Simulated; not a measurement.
# YGa4Ti2, PBE: a self-consistent calculation at fixed positions

Program: an electronic-structure code (development build), plane waves with its own PAW datasets. The cell matches entry 1522456 of the Crystallography Open Database, at 1.030 times its volume per atom.

## Input

Lengths are in Å, energies in eV and positions fractional. Keys for the starting density, mixing and convergence are left out.

```yaml
crystal:
  lattice:
    - [-3.389275, 3.389275, 2.769187]
    - [3.389275, -3.389275, 2.769187]
    - [3.389275, 3.389275, -2.769187]
  atoms:
    - { symbol: "Y", position: [0.0, 0.0, 0.0] }
    - { symbol: Ga, position: [0.303, 0.303, 0.606] }
    - { symbol: Ga, position: [0.303, 0.697, 0.0] }
    - { symbol: Ga, position: [0.697, 0.697, 0.394] }
    - { symbol: Ga, position: [0.697, 0.303, 0.0] }
    - { symbol: Ti, position: [0.75, 0.25, 0.5] }
    - { symbol: Ti, position: [0.25, 0.75, 0.5] }
kpoints:
  mp_grid: { grid: [4, 4, 4], shift: [0.0, 0.0, 0.0] }
magnetization:
  spin_polarized: false
scf:
  occupations: { method: fermi_dirac }
  lower_state_search: "off"
hamiltonian:
  pseudopotentials: { kind: paw }
  xc: pbe
basis:
  ecutwfc: 420
```

## Result

- Free energy: -23983.9840 eV per cell, -3426.2834 eV per atom (its zero depends on the PAW datasets)
- Energy extrapolated to zero smearing: -23983.8910 eV per cell
- Valence electrons: 87
- k-points at the start of the run: 13
- Spin: not polarised

Electrons near each atom are the smooth valence density's integral over a sphere (radii in Å: Y 1.40, Ga 1.40, Ti 1.40). The spheres may overlap, only waves up to 11 Å⁻¹ are summed, and the values aren't ionic charges.

| Atom | Electrons |
|---|---|
| Y 1 | 8.81 |
| Ga 2 | 12.17 |
| Ga 3 | 12.17 |
| Ga 4 | 12.17 |
| Ga 5 | 12.17 |
| Ti 6 | 10.85 |
| Ti 7 | 10.85 |

Long-wave Fourier components of the smooth valence density, as its integral over the cell times exp(-iG·r), in electrons:

| h k l | d, Å | Re | Im |
|---|---|---|---|
| 1 -1 0 | 4.793 | -6.74 | 0.00 |
| 0 0 1 | 4.793 | -6.74 | 0.00 |
| 0 1 0 | 4.289 | -6.59 | 0.00 |
| 0 1 -1 | 4.289 | -6.59 | 0.00 |
| 1 0 0 | 4.289 | -6.59 | 0.00 |
| 1 0 -1 | 4.289 | -6.59 | 0.00 |
| 1 -1 1 | 3.389 | -8.56 | 0.00 |
| 1 -1 -1 | 3.389 | -8.56 | 0.00 |
| 1 1 -1 | 2.769 | 26.2 | 0.00 |
| 0 1 -2 | 2.659 | 13.1 | 0.00 |
| 1 0 1 | 2.659 | 13.1 | 0.00 |
| 1 0 -2 | 2.659 | 13.1 | 0.00 |
| 1 -2 1 | 2.659 | 13.1 | 0.00 |
| 0 1 1 | 2.659 | 13.1 | 0.00 |

This state isn't known to be the ground state.
